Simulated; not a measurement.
# Se6Zr2Cu4, a composed functional: a self-consistent calculation at fixed positions

Program: an electronic-structure code (development build), plane waves with its own PAW datasets. The cell is a known structure type with other elements put in, at an estimated volume. It was generated, and needn't be a real material.

## Input

Lengths are in Å, energies in eV and positions fractional. Keys for the starting density, mixing and convergence are left out.

```yaml
crystal:
  lattice:
    - [3.38575, 5.855594, 0.0]
    - [3.38575, -5.855594, 0.0]
    - [2.218869, 0.0, -6.375319]
  atoms:
    - { symbol: Se, position: [0.762, 0.244, 0.014] }
    - { symbol: Se, position: [0.244, 0.762, 0.514] }
    - { symbol: Zr, position: [0.454, 0.272, 0.893] }
    - { symbol: Zr, position: [0.272, 0.454, 0.393] }
    - { symbol: Se, position: [0.052, 0.896, 0.015] }
    - { symbol: Se, position: [0.896, 0.052, 0.515] }
    - { symbol: Cu, position: [0.788, 0.952, 0.884] }
    - { symbol: Cu, position: [0.952, 0.788, 0.384] }
    - { symbol: Cu, position: [0.628, 0.114, 0.384] }
    - { symbol: Cu, position: [0.114, 0.628, 0.884] }
    - { symbol: Se, position: [0.409, 0.591, 0.0] }
    - { symbol: Se, position: [0.591, 0.409, 0.5] }
kpoints:
  mp_grid: { grid: [3, 3, 3], shift: [0.5, 0.5, 0.0] }
magnetization:
  spin_polarized: false
scf:
  occupations: { method: fermi_dirac }
  lower_state_search: "off"
hamiltonian:
  pseudopotentials: { kind: paw }
  xc: { exchange: rpbe, correlation: pbe }
basis:
  ecutwfc: 420
```

## Result

- Free energy: -67759.5031 eV per cell, -5646.6253 eV per atom (its zero depends on the PAW datasets)
- Energy extrapolated to zero smearing: -67759.4973 eV per cell
- Valence electrons: 196
- k-points at the start of the run: 10
- Spin: not polarised

Electrons near each atom are the smooth valence density's integral over a sphere (radii in Å: Se 1.40, Zr 1.40, Cu 1.40). The spheres may overlap, only waves up to 11 Å⁻¹ are summed, and the values aren't ionic charges.

| Atom | Electrons |
|---|---|
| Se 1 | 15.35 |
| Se 2 | 15.35 |
| Zr 3 | 10.24 |
| Zr 4 | 10.24 |
| Se 5 | 15.39 |
| Se 6 | 15.39 |
| Cu 7 | 18.81 |
| Cu 8 | 18.81 |
| Cu 9 | 18.77 |
| Cu 10 | 18.77 |
| Se 11 | 15.37 |
| Se 12 | 15.37 |

Long-wave Fourier components of the smooth valence density, as its integral over the cell times exp(-iG·r), in electrons:

| h k l | d, Å | Re | Im |
|---|---|---|---|
| 1 -1 0 | 5.856 | -9.63 | 0.00 |
| 0 1 0 | 5.613 | 14.0 | 15.2 |
| 1 0 0 | 5.613 | 14.0 | 15.2 |
| 0 1 1 | 4.986 | -11.5 | 0.72 |
| 1 0 1 | 4.986 | 11.5 | -0.72 |
| 1 -1 1 | 4.313 | -9.45 | 12.4 |
| 1 -1 -1 | 4.313 | 9.45 | 12.4 |
| 0 1 -1 | 3.715 | -0.99 | 8.20 |
| 1 0 -1 | 3.715 | 0.99 | -8.20 |
| 1 -2 0 | 3.332 | 0.77 | 0.48 |
| 2 -1 0 | 3.332 | 0.77 | -0.48 |
| 1 1 0 | 3.198 | 61.8 | 78.7 |
| 0 1 2 | 3.196 | -9.20 | 11.5 |
| 1 0 2 | 3.196 | -9.20 | 11.5 |

This state isn't known to be the ground state.
